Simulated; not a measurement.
# VF3K, r2SCAN50: a self-consistent calculation at fixed positions

Program: an electronic-structure code (development build), plane waves with its own PAW datasets. The cell is strained, with displaced atoms. It was generated, and needn't be a real material.

## Input

Lengths are in Å, energies in eV and positions fractional. Keys for the starting density, mixing and convergence are left out.

```yaml
crystal:
  lattice:
    - [4.075523, 0.037874, 0.10527]
    - [0.037874, 4.162541, -0.06511]
    - [0.10527, -0.06511, 3.960134]
  atoms:
    - { symbol: V, position: [0.539646, 0.475977, 0.501671], spin: 2.0 }
    - { symbol: F, position: [0.491507, 0.521601, 0.95356], spin: 0.0 }
    - { symbol: F, position: [0.985554, 0.505639, 0.490665], spin: 0.0 }
    - { symbol: F, position: [0.487866, 0.006324, 0.483036], spin: 0.0 }
    - { symbol: K, position: [0.042622, 0.984332, 0.002612], spin: 0.0 }
kpoints:
  mp_grid: { grid: [3, 3, 3], shift: [0, 0, 0] }
magnetization:
  spin_polarized: true
scf:
  occupations: { method: fermi_dirac }
hamiltonian:
  pseudopotentials: { kind: paw }
  xc: r2scan50
basis:
  ecutwfc: 500
```

## Result

The hybrid ran on the mesh above. Its free energy and density were then corrected to a 5×4×5 mesh, by adding the change that an r2SCAN run showed between the two meshes.

- Free energy: -6890.7968 eV per cell, -1378.1594 eV per atom (its zero depends on the PAW datasets)
- Valence electrons: 43
- k-points at the start of the run: 14
- Spin: collinear
- Total spin moment of the cell: about 3.0 μB

Electrons near each atom are the smooth valence density's integral over a sphere (radii in Å: V 1.40, F 0.96, K 1.40). The spheres may overlap, only waves up to 11 Å⁻¹ are summed, and the values aren't ionic charges. The spin moments are the program's own, from other spheres that don't overlap.

| Atom | Electrons | Spin moment, μB |
|---|---|---|
| V 1 | 13.01 | 2.04 |
| F 2 | 6.88 | 0.04 |
| F 3 | 6.87 | 0.04 |
| F 4 | 6.83 | 0.03 |
| K 5 | 7.84 | 0.00 |

Long-wave Fourier components of the smooth valence density, as its integral over the cell times exp(-iG·r), in electrons:

| h k l | d, Å | Re | Im |
|---|---|---|---|
| 0 1 0 | 4.160 | -9.78 | -0.05 |
| 1 0 0 | 4.071 | -9.79 | 0.52 |
| 0 0 1 | 3.954 | -10.0 | 0.76 |
| 1 1 0 | 2.939 | 7.63 | -2.62 |
| 1 0 1 | 2.914 | 7.50 | -5.20 |
| 0 1 -1 | 2.914 | 8.06 | 4.48 |
| 1 -1 0 | 2.881 | 6.60 | -5.25 |
| 0 1 1 | 2.820 | 7.43 | 0.46 |
| 1 0 -1 | 2.764 | 7.08 | -2.13 |
| 1 -1 1 | 2.398 | 10.9 | 5.59 |
| 1 1 1 | 2.376 | 10.9 | 2.28 |
| 1 1 -1 | 2.342 | 10.6 | -2.05 |
| 1 -1 -1 | 2.265 | 10.9 | 1.24 |
| 0 2 0 | 2.080 | 21.5 | 0.68 |

This state isn't known to be the ground state. A hybrid can settle in a wrong state on a partly filled d or f shell, so these values are doubtful.
